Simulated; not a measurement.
# Ni2TaO3, a composed functional: a self-consistent calculation at fixed positions

Program: an electronic-structure code (development build), plane waves with its own PAW datasets. The cell is a known structure type with other elements put in, at an estimated volume. It was generated, and needn't be a real material.

## Input

Lengths are in Å, energies in eV and positions fractional. Keys for the starting density, mixing and convergence are left out.

```yaml
crystal:
  lattice:
    - [2.5995773, 4.50259841, 0.0]
    - [-2.5995773, 4.50259841, 0.0]
    - [0.0, 0.0, 3.49606731]
  atoms:
    - { symbol: Ni, position: [0.3333, 0.3334, 0.5], spin: 2.0 }
    - { symbol: Ni, position: [0.6666, 0.6667, 0.5], spin: 2.0 }
    - { symbol: Ta, position: [0.0, 0.0, 0.0] }
    - { symbol: O, position: [0.5, 0.5, 0.0] }
    - { symbol: O, position: [0.5, 0.0, 0.0] }
    - { symbol: O, position: [0.0, 0.5, 0.0] }
kpoints:
  mp_grid: { grid: [4, 4, 5], shift: [0, 0, 0] }
magnetization:
  spin_polarized: true
scf:
  occupations: { method: fermi_dirac }
hamiltonian:
  pseudopotentials: { kind: paw }
  xc:
    exchange: pbe
    correlation: pbe
    exx: { coeff: 0.233, omega: 0.288 }
basis:
  ecutwfc: 420
```

## Result

- Free energy: -23303.3788 eV per cell, -3883.8965 eV per atom (its zero depends on the PAW datasets)
- Energy extrapolated to zero smearing: -23303.3619 eV per cell
- Valence electrons: 67
- k-points at the start of the run: 21
- Spin: collinear
- Total spin moment of the cell: about 2.2 μB

Electrons near each atom are the smooth valence density's integral over a sphere (radii in Å: Ni 1.38, Ta 1.40, O 0.95). The spheres may overlap, only waves up to 11 Å⁻¹ are summed, and the values aren't ionic charges. The spin moments are the program's own, from other spheres that don't overlap.

| Atom | Electrons | Spin moment, μB |
|---|---|---|
| Ni 1 | 16.80 | 1.67 |
| Ni 2 | 16.80 | 1.67 |
| Ta 3 | 10.44 | -0.99 |
| O 4 | 5.55 | 0.16 |
| O 5 | 5.55 | 0.16 |
| O 6 | 5.55 | 0.16 |

Long-wave Fourier components of the smooth valence density, as its integral over the cell times exp(-iG·r), in electrons:

| h k l | d, Å | Re | Im |
|---|---|---|---|
| 0 1 0 | 4.503 | -11.7 | 0.00 |
| 1 0 0 | 4.503 | -11.7 | 0.00 |
| 1 1 0 | 4.503 | -11.7 | 0.00 |
| 0 0 1 | 3.496 | -6.63 | 0.03 |
| 0 1 1 | 2.761 | 14.3 | -0.02 |
| 0 1 -1 | 2.761 | 14.3 | 0.01 |
| 1 0 1 | 2.761 | 14.3 | -0.01 |
| 1 0 -1 | 2.761 | 14.3 | 0.02 |
| 1 1 1 | 2.761 | 14.3 | -0.01 |
| 1 1 -1 | 2.761 | 14.3 | 0.01 |
| 1 -1 0 | 2.600 | 26.5 | 0.02 |
| 1 2 0 | 2.600 | 26.5 | -0.01 |
| 2 1 0 | 2.600 | 26.5 | 0.01 |
| 0 2 0 | 2.251 | 3.45 | 0.01 |

This state isn't known to be the ground state.
